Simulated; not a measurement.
# Ir4Y2, PBE with spin-orbit coupling: a self-consistent calculation at fixed positions

Program: an electronic-structure code (development build), plane waves with its own PAW datasets. The cell is a crystal's, with a point defect. It was generated, and needn't be a real material.

## Input

Lengths are in Å, energies in eV and positions fractional. Keys for the starting density, mixing and convergence are left out.

```yaml
crystal:
  lattice:
    - [0.040815, 3.823757, 3.564318]
    - [3.872395, 0.084038, 3.521095]
    - [3.916655, 3.824794, 0.039778]
  atoms:
    - { symbol: Ir, position: [0.998635, 0.987963, 0.004307], spin: 1, spin_axis: [0.71543, 0.69865, 0.00727] }
    - { symbol: "Y", position: [0.258794, 0.224634, 0.245762] }
    - { symbol: Ir, position: [0.620064, 0.638938, 0.641104], spin: 1, spin_axis: [0.71543, 0.69865, 0.00727] }
    - { symbol: Ir, position: [0.098884, 0.632723, 0.621124], spin: 1, spin_axis: [0.71543, 0.69865, 0.00727] }
    - { symbol: Ir, position: [0.623714, 0.624432, 0.125282], spin: 1, spin_axis: [0.71543, 0.69865, 0.00727] }
    - { symbol: "Y", position: [0.612709, 0.119222, 0.646822] }
kpoints:
  mp_grid: { grid: [4, 4, 4], shift: [0.5, 0.0, 0.5] }
magnetization:
  noncollinear: true
  spin_orbit: true
scf:
  occupations: { method: fermi_dirac, width: 0.0946 }
hamiltonian:
  pseudopotentials: { kind: paw_fr }
  xc: pbe
basis:
  ecutwfc: 420
```

## Result

- Free energy: -55567.6005 eV per cell, -9261.2668 eV per atom (its zero depends on the PAW datasets)
- Energy extrapolated to zero smearing: -55567.4937 eV per cell
- Valence electrons: 90
- k-points at the start of the run: 64
- Spin: spinor wavefunctions, with every site's spin moment under 0.01 μB

Electrons near each atom are the smooth valence density's integral over a sphere (radii in Å: Ir 1.40, Y 1.40). The spheres may overlap, only waves up to 11 Å⁻¹ are summed, and the values aren't ionic charges.

| Atom | Electrons |
|---|---|
| Ir 1 | 15.70 |
| Y 2 | 9.05 |
| Ir 3 | 16.25 |
| Ir 4 | 16.25 |
| Ir 5 | 16.25 |
| Y 6 | 9.74 |

Long-wave Fourier components of the smooth valence density, as its integral over the cell times exp(-iG·r), in electrons:

| h k l | d, Å | Re | Im |
|---|---|---|---|
| 1 1 1 | 4.354 | 0.19 | -9.14 |
| 1 0 0 | 4.297 | -1.28 | 8.01 |
| 0 0 1 | 4.289 | 0.25 | 8.02 |
| 0 1 0 | 4.227 | -6.58 | 17.2 |
| 0 1 1 | 3.873 | 3.57 | -5.79 |
| 1 0 1 | 3.781 | 1.79 | 5.07 |
| 1 1 0 | 3.522 | 2.65 | -4.90 |
| 1 1 2 | 2.736 | 9.47 | 3.99 |
| 1 -1 0 | 2.676 | 17.5 | -2.49 |
| 1 0 -1 | 2.608 | 8.72 | 0.74 |
| 2 1 1 | 2.607 | 9.24 | -0.19 |
| 1 2 1 | 2.604 | 16.9 | 5.19 |
| 0 1 -1 | 2.548 | 16.4 | 0.08 |
| 1 2 2 | 2.327 | 13.3 | -12.9 |

This state isn't known to be the ground state.
